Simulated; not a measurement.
# Ag3Mg3As3, PBE: a self-consistent calculation at fixed positions

Program: an electronic-structure code (development build), plane waves with its own PAW datasets. The cell is a slab in vacuum. It was generated, and needn't be a real material.

## Input

Lengths are in Å, energies in eV and positions fractional. Keys for the starting density, mixing and convergence are left out.

```yaml
crystal:
  lattice:
    - [4.442855, 0.0, 0.0]
    - [2.118181, 3.955285, 0.0]
    - [0.0, 0.0, 25.28707521]
  atoms:
    - { symbol: Ag, position: [0.400736, 0.431414, 0.3669611] }
    - { symbol: Ag, position: [0.716135, 0.792131, 0.50024866] }
    - { symbol: Ag, position: [0.254396, 0.998665, 0.6438489] }
    - { symbol: Mg, position: [0.146424, 0.034256, 0.33955222] }
    - { symbol: Mg, position: [0.474708, 0.381933, 0.46826122] }
    - { symbol: Mg, position: [0.798837, 0.69658, 0.5940839] }
    - { symbol: As, position: [0.7735, 0.790333, 0.39813366] }
    - { symbol: As, position: [0.097925, 0.122357, 0.53093075] }
    - { symbol: As, position: [0.507409, 0.35882, 0.66044778] }
kpoints:
  mp_grid: { grid: [5, 5, 1], shift: [0.5, 0.5, 0.0] }
magnetization:
  spin_polarized: false
scf:
  occupations: { method: fermi_dirac }
hamiltonian:
  pseudopotentials: { kind: paw }
  xc: pbe
basis:
  ecutwfc: 420
efield:
  axis: 3
  dipole_correction: true
```

## Result

- Free energy: -43110.3126 eV per cell, -4790.0347 eV per atom (its zero depends on the PAW datasets)
- Energy extrapolated to zero smearing: -43110.2391 eV per cell
- Valence electrons: 132
- k-points at the start of the run: 13
- Spin: not polarised

Electrons near each atom are the smooth valence density's integral over a sphere (radii in Å: Ag 1.40, Mg 1.40, As 1.40). The spheres may overlap, only waves up to 11 Å⁻¹ are summed, and the values aren't ionic charges.

| Atom | Electrons |
|---|---|
| Ag 1 | 18.25 |
| Ag 2 | 18.36 |
| Ag 3 | 18.20 |
| Mg 4 | 8.94 |
| Mg 5 | 9.04 |
| Mg 6 | 9.05 |
| As 7 | 14.07 |
| As 8 | 14.02 |
| As 9 | 13.96 |

Long-wave Fourier components of the smooth valence density, as its integral over the cell times exp(-iG·r), in electrons:

| h k l | d, Å | Re | Im |
|---|---|---|---|
| 0 0 1 | 25.287 | -101 | 2.63 |
| 0 0 2 | 12.643 | 32.1 | -0.81 |
| 0 0 3 | 8.429 | 23.3 | -4.14 |
| 0 0 4 | 6.322 | -30.8 | 5.88 |
| 0 0 5 | 5.057 | -2.36 | -0.05 |
| 0 0 6 | 4.215 | 40.3 | -10.3 |
| 0 1 0 | 3.955 | 8.41 | 2.79 |
| 1 0 0 | 3.917 | -16.6 | -3.52 |
| 0 1 1 | 3.908 | -2.23 | 1.97 |
| 0 1 -1 | 3.908 | -11.6 | -14.9 |
| 1 0 1 | 3.870 | 13.1 | -5.72 |
| 1 0 -1 | 3.870 | 6.82 | -2.53 |
| 1 1 0 | 3.830 | -8.18 | -0.52 |
| 1 1 1 | 3.787 | 26.0 | 0.28 |

This state isn't known to be the ground state.
